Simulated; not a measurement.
# Na6Al2P4C, r2SCAN: a self-consistent calculation at fixed positions

Program: an electronic-structure code (development build), plane waves with its own PAW datasets. The cell is a crystal's, with a point defect. It was generated, and needn't be a real material.

## Input

Lengths are in Å, energies in eV and positions fractional. Keys for the starting density, mixing and convergence are left out.

```yaml
crystal:
  lattice:
    - [-0.067384, -0.093152, 6.172762]
    - [6.845774, -0.019297, -0.075101]
    - [3.437783, 6.748648, -3.225055]
  atoms:
    - { symbol: Na, position: [0.263788, 0.488062, 0.004407] }
    - { symbol: Na, position: [0.732, 0.492082, 0.001736] }
    - { symbol: Al, position: [0.255013, 0.99981, 0.011306] }
    - { symbol: Al, position: [0.757456, 0.988905, 0.988469] }
    - { symbol: P, position: [0.123794, 0.10273, 0.209579] }
    - { symbol: P, position: [0.910171, 0.909066, 0.80245] }
    - { symbol: P, position: [0.411885, 0.299366, 0.80478] }
    - { symbol: P, position: [0.605505, 0.705958, 0.203985] }
    - { symbol: Na, position: [0.29919, 0.021189, 0.618161] }
    - { symbol: Na, position: [0.706112, 0.001634, 0.378088] }
    - { symbol: Na, position: [0.187963, 0.625919, 0.376798] }
    - { symbol: Na, position: [0.809509, 0.37362, 0.606501] }
    - { symbol: C, position: [0.043158, 0.774891, 0.660443] }
kpoints:
  mp_grid: { grid: [3, 3, 3], shift: [0.5, 0.0, 0.0] }
magnetization:
  spin_polarized: false
scf:
  occupations: { method: gaussian, width: 0.2063 }
  lower_state_search: "off"
hamiltonian:
  pseudopotentials: { kind: paw }
  xc: r2scan
basis:
  ecutwfc: 500
```

## Result

- Free energy: -13302.4708 eV per cell, -1023.2670 eV per atom (its zero depends on the PAW datasets)
- Energy extrapolated to zero smearing: -13302.3983 eV per cell
- Valence electrons: 84
- k-points at the start of the run: 14
- Spin: not polarised

Electrons near each atom are the smooth valence density's integral over a sphere (radii in Å: Na 1.40, Al 1.40, P 1.39, C 1.06). The spheres may overlap, only waves up to 11 Å⁻¹ are summed, and the values aren't ionic charges.

| Atom | Electrons |
|---|---|
| Na 1 | 8.38 |
| Na 2 | 8.31 |
| Al 3 | 2.20 |
| Al 4 | 2.13 |
| P 5 | 4.46 |
| P 6 | 4.63 |
| P 7 | 4.47 |
| P 8 | 4.50 |
| Na 9 | 8.38 |
| Na 10 | 8.34 |
| Na 11 | 8.21 |
| Na 12 | 8.24 |
| C 13 | 3.28 |

Long-wave Fourier components of the smooth valence density, as its integral over the cell times exp(-iG·r), in electrons:

| h k l | d, Å | Re | Im |
|---|---|---|---|
| 0 0 1 | 6.709 | -0.49 | 1.84 |
| 0 1 0 | 6.112 | -2.60 | 1.35 |
| 0 1 1 | 6.082 | -6.35 | -0.79 |
| 1 0 -1 | 5.671 | -5.61 | -2.70 |
| 1 0 0 | 5.542 | 2.76 | -1.26 |
| 1 -1 -1 | 4.634 | -1.62 | 1.59 |
| 1 1 0 | 4.533 | 3.19 | 3.29 |
| 1 -1 -2 | 3.846 | 12.1 | 0.83 |
| 1 1 -1 | 3.803 | -5.74 | -2.03 |
| 1 -1 0 | 3.780 | -5.30 | -3.84 |
| 0 1 -1 | 3.755 | -22.0 | -2.23 |
| 0 1 2 | 3.734 | -22.7 | -2.69 |
| 1 1 1 | 3.711 | 5.79 | 0.28 |
| 1 0 -2 | 3.675 | -0.20 | 3.54 |

This state isn't known to be the ground state.
